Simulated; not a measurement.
# SrTl, a composed functional: a self-consistent calculation at fixed positions

Program: an electronic-structure code (development build), plane waves with its own PAW datasets. The cell is disordered. It was generated, and needn't be a real material.

## Input

Lengths are in Å, energies in eV and positions fractional. Keys for the starting density, mixing and convergence are left out.

```yaml
crystal:
  lattice:
    - [4.545389, 0.056158, 0.442359]
    - [-0.446261, 3.710758, 0.016615]
    - [-1.093396, -0.131578, 4.318632]
  atoms:
    - { symbol: Sr, position: [0.054719, 0.949869, 0.613719] }
    - { symbol: Tl, position: [0.644334, 0.381764, 0.063563] }
kpoints:
  mp_grid: { grid: [4, 5, 4], shift: [0.0, 0.0, 0.5] }
magnetization:
  spin_polarized: false
scf:
  occupations: { method: fermi_dirac, width: 0.0171 }
  lower_state_search: "off"
hamiltonian:
  pseudopotentials: { kind: paw }
  xc: { exchange: r2scan, correlation: pbe }
basis:
  ecutwfc: 500
```

## Result

- Free energy: -15011.9971 eV per cell, -7505.9985 eV per atom (its zero depends on the PAW datasets)
- Energy extrapolated to zero smearing: -15011.9967 eV per cell
- Valence electrons: 23
- k-points at the start of the run: 40
- Spin: not polarised

Electrons near each atom are the smooth valence density's integral over a sphere (radii in Å: Sr 1.40, Tl 1.40). The spheres may overlap, only waves up to 11 Å⁻¹ are summed, and the values aren't ionic charges.

| Atom | Electrons |
|---|---|
| Sr 1 | 7.99 |
| Tl 2 | 11.29 |

Long-wave Fourier components of the smooth valence density, as its integral over the cell times exp(-iG·r), in electrons:

| h k l | d, Å | Re | Im |
|---|---|---|---|
| 1 0 0 | 4.489 | 0.27 | 5.36 |
| 0 0 1 | 4.406 | 3.91 | 0.53 |
| 0 1 0 | 3.716 | -0.86 | -3.98 |
| 1 0 -1 | 3.413 | -11.7 | 1.91 |
| 1 -1 0 | 3.026 | 3.11 | -9.77 |
| 1 0 1 | 2.931 | -3.91 | 10.2 |
| 0 1 -1 | 2.857 | -4.94 | -9.64 |
| 0 1 1 | 2.824 | -9.97 | -0.47 |
| 1 1 0 | 2.723 | 10.1 | -1.12 |
| 1 -1 -1 | 2.609 | -2.13 | -5.70 |
| 1 1 -1 | 2.428 | 2.34 | -1.00 |
| 1 -1 1 | 2.393 | -3.01 | -1.12 |
| 2 0 0 | 2.245 | 1.19 | -6.41 |
| 1 1 1 | 2.219 | 1.60 | -0.37 |

This state isn't known to be the ground state.
